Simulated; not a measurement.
# Mo2Al2B2, r2SCAN: a self-consistent calculation at fixed positions

Program: an electronic-structure code (development build), plane waves with its own PAW datasets. The cell is a slab in vacuum. It was generated, and needn't be a real material.

## Input

Lengths are in Å, energies in eV and positions fractional. Keys for the starting density, mixing and convergence are left out.

```yaml
crystal:
  lattice:
    - [3.133614, 0.0, 0.0]
    - [0.20622, -7.056308, 0.0]
    - [0.0, 0.0, 16.535268]
  atoms:
    - { symbol: Mo, position: [0.747639, 0.851882, 0.055294], spin: 2.0 }
    - { symbol: Mo, position: [0.25123, 0.188396, 0.019868], spin: -2.0 }
    - { symbol: Al, position: [0.76822, 0.446544, 0.091836] }
    - { symbol: Al, position: [0.25559, 0.709268, 0.16492] }
    - { symbol: B, position: [0.758965, 0.146143, 0.123965] }
    - { symbol: B, position: [0.257743, 0.01233, 0.136253] }
kpoints:
  mp_grid: { grid: [6, 3, 1], shift: [0.5, 0.5, 0.0] }
magnetization:
  spin_polarized: true
scf:
  occupations: { method: fermi_dirac, width: 0.0275 }
hamiltonian:
  pseudopotentials: { kind: paw }
  xc: r2scan
basis:
  ecutwfc: 500
```

## Result

- Free energy: -11322.3462 eV per cell, -1887.0577 eV per atom (its zero depends on the PAW datasets)
- Energy extrapolated to zero smearing: -11322.3452 eV per cell
- Valence electrons: 40
- k-points at the start of the run: 9
- Spin: collinear
- Total spin moment of the cell: about 2.0 μB

Electrons near each atom are the smooth valence density's integral over a sphere (radii in Å: Mo 1.40, Al 1.40, B 1.15). The spheres may overlap, only waves up to 11 Å⁻¹ are summed, and the values aren't ionic charges. The spin moments are the program's own, from other spheres that don't overlap.

| Atom | Electrons | Spin moment, μB |
|---|---|---|
| Mo 1 | 12.64 | 0.86 |
| Mo 2 | 12.59 | 0.13 |
| Al 3 | 2.18 | 0.01 |
| Al 4 | 2.17 | 0.06 |
| B 5 | 2.94 | 0.03 |
| B 6 | 2.98 | 0.01 |

Long-wave Fourier components of the smooth valence density, as the integral over the cell of the density times exp(-iG·r), in electrons:

| h k l | d, Å | Re | Im |
|---|---|---|---|
| 0 0 1 | 16.535 | 34.3 | -14.6 |
| 0 0 2 | 8.268 | 21.7 | -21.1 |
| 0 1 0 | 7.056 | 13.7 | -2.46 |
| 0 1 1 | 6.490 | 13.8 | -7.61 |
| 0 1 -1 | 6.490 | 10.6 | 1.45 |
| 0 0 3 | 5.512 | 10.7 | -19.2 |
| 0 1 2 | 5.367 | 10.7 | -11.4 |
| 0 1 -2 | 5.367 | 6.45 | 3.09 |
| 0 1 3 | 4.344 | 6.67 | -12.2 |
| 0 1 -3 | 4.344 | 2.60 | 2.74 |
| 0 0 4 | 4.134 | 5.04 | -14.3 |
| 0 1 4 | 3.567 | 4.01 | -11.2 |
| 0 1 -4 | 3.567 | -0.10 | 0.96 |
| 0 2 0 | 3.528 | -7.54 | 0.52 |

This state isn't known to be the ground state.
